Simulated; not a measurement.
# Mo6Os2, PBE: a self-consistent calculation at fixed positions

Program: an electronic-structure code (development build), plane waves with its own PAW datasets. The cell is a crystal's, with a point defect. It was generated, and needn't be a real material.

## Input

Lengths are in Å, energies in eV and positions fractional. Keys for the starting density, mixing and convergence are left out.

```yaml
crystal:
  lattice:
    - [4.947614, -0.02852, 0.04828]
    - [-0.02852, 5.165836, 0.018456]
    - [0.04828, 0.018456, 5.007978]
  atoms:
    - { symbol: Mo, position: [0.225007, 0.010444, 0.5459] }
    - { symbol: Mo, position: [0.533845, 0.70848, 0.974065] }
    - { symbol: Mo, position: [0.727668, 0.98909, 0.529145] }
    - { symbol: Mo, position: [0.485164, 0.237434, 0.032816] }
    - { symbol: Os, position: [0.029814, 0.523152, 0.754035] }
    - { symbol: Mo, position: [0.002045, 0.541589, 0.274166] }
    - { symbol: Os, position: [0.973891, 0.025203, 0.052507] }
    - { symbol: Mo, position: [0.509993, 0.517934, 0.551332] }
kpoints:
  mp_grid: { grid: [4, 4, 4], shift: [0.5, 0.0, 0.0] }
magnetization:
  spin_polarized: false
scf:
  occupations: { method: fermi_dirac, width: 0.0429 }
  lower_state_search: "off"
hamiltonian:
  pseudopotentials: { kind: paw }
  xc: pbe
basis:
  ecutwfc: 420
```

## Result

- Free energy: -52502.8609 eV per cell, -6562.8576 eV per atom (its zero depends on the PAW datasets)
- Energy extrapolated to zero smearing: -52502.8401 eV per cell
- Valence electrons: 116
- k-points at the start of the run: 32
- Spin: not polarised

Electrons near each atom are the smooth valence density's integral over a sphere (radii in Å: Mo 1.40, Os 1.40). The spheres may overlap, only waves up to 11 Å⁻¹ are summed, and the values aren't ionic charges.

| Atom | Electrons |
|---|---|
| Mo 1 | 12.84 |
| Mo 2 | 13.02 |
| Mo 3 | 12.93 |
| Mo 4 | 12.78 |
| Os 5 | 15.03 |
| Mo 6 | 12.84 |
| Os 7 | 14.94 |
| Mo 8 | 13.09 |

Long-wave Fourier components of the smooth valence density, as its integral over the cell times exp(-iG·r), in electrons:

| h k l | d, Å | Re | Im |
|---|---|---|---|
| 0 1 0 | 5.165 | -1.63 | 3.70 |
| 0 0 1 | 5.007 | 0.56 | 5.95 |
| 1 0 0 | 4.947 | 3.59 | 1.61 |
| 0 1 1 | 3.609 | -3.00 | -7.63 |
| 1 -1 0 | 3.593 | 5.45 | 1.26 |
| 0 1 -1 | 3.582 | 3.70 | 1.32 |
| 1 0 1 | 3.554 | 2.35 | -2.37 |
| 1 1 0 | 3.553 | -1.33 | 4.09 |
| 1 0 -1 | 3.485 | -2.94 | 6.06 |
| 1 -1 1 | 2.932 | 0.81 | 0.43 |
| 1 1 1 | 2.924 | 5.37 | -0.64 |
| 1 -1 -1 | 2.907 | 7.46 | 2.49 |
| 1 1 -1 | 2.872 | -0.81 | 2.29 |
| 0 2 0 | 2.583 | 27.4 | -13.5 |

This state isn't known to be the ground state.
